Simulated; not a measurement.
# Bi2Rb2F6, a composed functional: a self-consistent calculation at fixed positions

Program: an electronic-structure code (development build), plane waves with its own PAW datasets. The cell is a crystal's, with a point defect. It was generated, and needn't be a real material.

## Input

Lengths are in Å, energies in eV and positions fractional. Keys for the starting density, mixing and convergence are left out.

```yaml
crystal:
  lattice:
    - [0.002102, 4.700944, 4.694387]
    - [4.701876, -0.002081, 4.69857]
    - [4.70035, 4.703602, -0.000555]
  atoms:
    - { symbol: Bi, position: [0.507078, 0.50353, 0.480507] }
    - { symbol: Rb, position: [0.246998, 0.236581, 0.266249] }
    - { symbol: Rb, position: [0.731687, 0.743714, 0.77986] }
    - { symbol: F, position: [0.7702, 0.239953, 0.212289] }
    - { symbol: F, position: [0.24618, 0.783166, 0.224808] }
    - { symbol: F, position: [0.240146, 0.77347, 0.782971] }
    - { symbol: F, position: [0.765423, 0.235327, 0.782856] }
    - { symbol: F, position: [0.223568, 0.223137, 0.769225] }
    - { symbol: F, position: [0.773686, 0.776763, 0.22692] }
    - { symbol: Bi, position: [0.015613, 0.97941, 0.009835] }
kpoints:
  mp_grid: { grid: [4, 4, 4], shift: [0.0, 0.0, 0.0] }
magnetization:
  spin_polarized: false
scf:
  occupations: { method: tetrahedron }
  lower_state_search: "off"
hamiltonian:
  pseudopotentials: { kind: paw }
  xc:
    exchange: { pbe: { weight: 1.0, kappa: 1.146, mu: 0.2469 } }
    correlation: pbe
total_charge: 2
basis:
  ecutwfc: 420
```

## Result

- Free energy: -36377.0239 eV per cell, -3637.7024 eV per atom (its zero depends on the PAW datasets)
- Valence electrons: 88
- k-points at the start of the run: 36
- Spin: not polarised

Electrons near each atom are the smooth valence density's integral over a sphere (radii in Å: Bi 1.40, Rb 1.40, F 0.96). The spheres may overlap, only waves up to 11 Å⁻¹ are summed, and the values aren't ionic charges.

| Atom | Electrons |
|---|---|
| Bi 1 | 12.18 |
| Rb 2 | 7.41 |
| Rb 3 | 7.41 |
| F 4 | 6.66 |
| F 5 | 6.70 |
| F 6 | 6.71 |
| F 7 | 6.65 |
| F 8 | 6.68 |
| F 9 | 6.69 |
| Bi 10 | 12.88 |

Long-wave Fourier components of the smooth valence density, as its integral over the cell times exp(-iG·r), in electrons:

| h k l | d, Å | Re | Im |
|---|---|---|---|
| 0 1 0 | 5.430 | 5.93 | 1.50 |
| 0 0 1 | 5.428 | 7.85 | -2.11 |
| 1 1 1 | 5.427 | 6.73 | -1.23 |
| 1 0 0 | 5.424 | 3.54 | -0.66 |
| 1 0 1 | 4.703 | 22.1 | 0.90 |
| 0 1 1 | 4.700 | 22.6 | 2.25 |
| 1 1 0 | 4.697 | 22.6 | -4.28 |
| 0 1 -1 | 3.325 | 15.6 | 2.20 |
| 1 1 2 | 3.325 | 16.4 | 1.65 |
| 1 -1 0 | 3.324 | 15.2 | -2.34 |
| 1 2 1 | 3.324 | 16.2 | 0.41 |
| 2 1 1 | 3.322 | 15.7 | -0.13 |
| 1 0 -1 | 3.321 | 15.6 | 0.69 |
| 1 -1 1 | 2.837 | -3.25 | -2.82 |

This state isn't known to be the ground state.
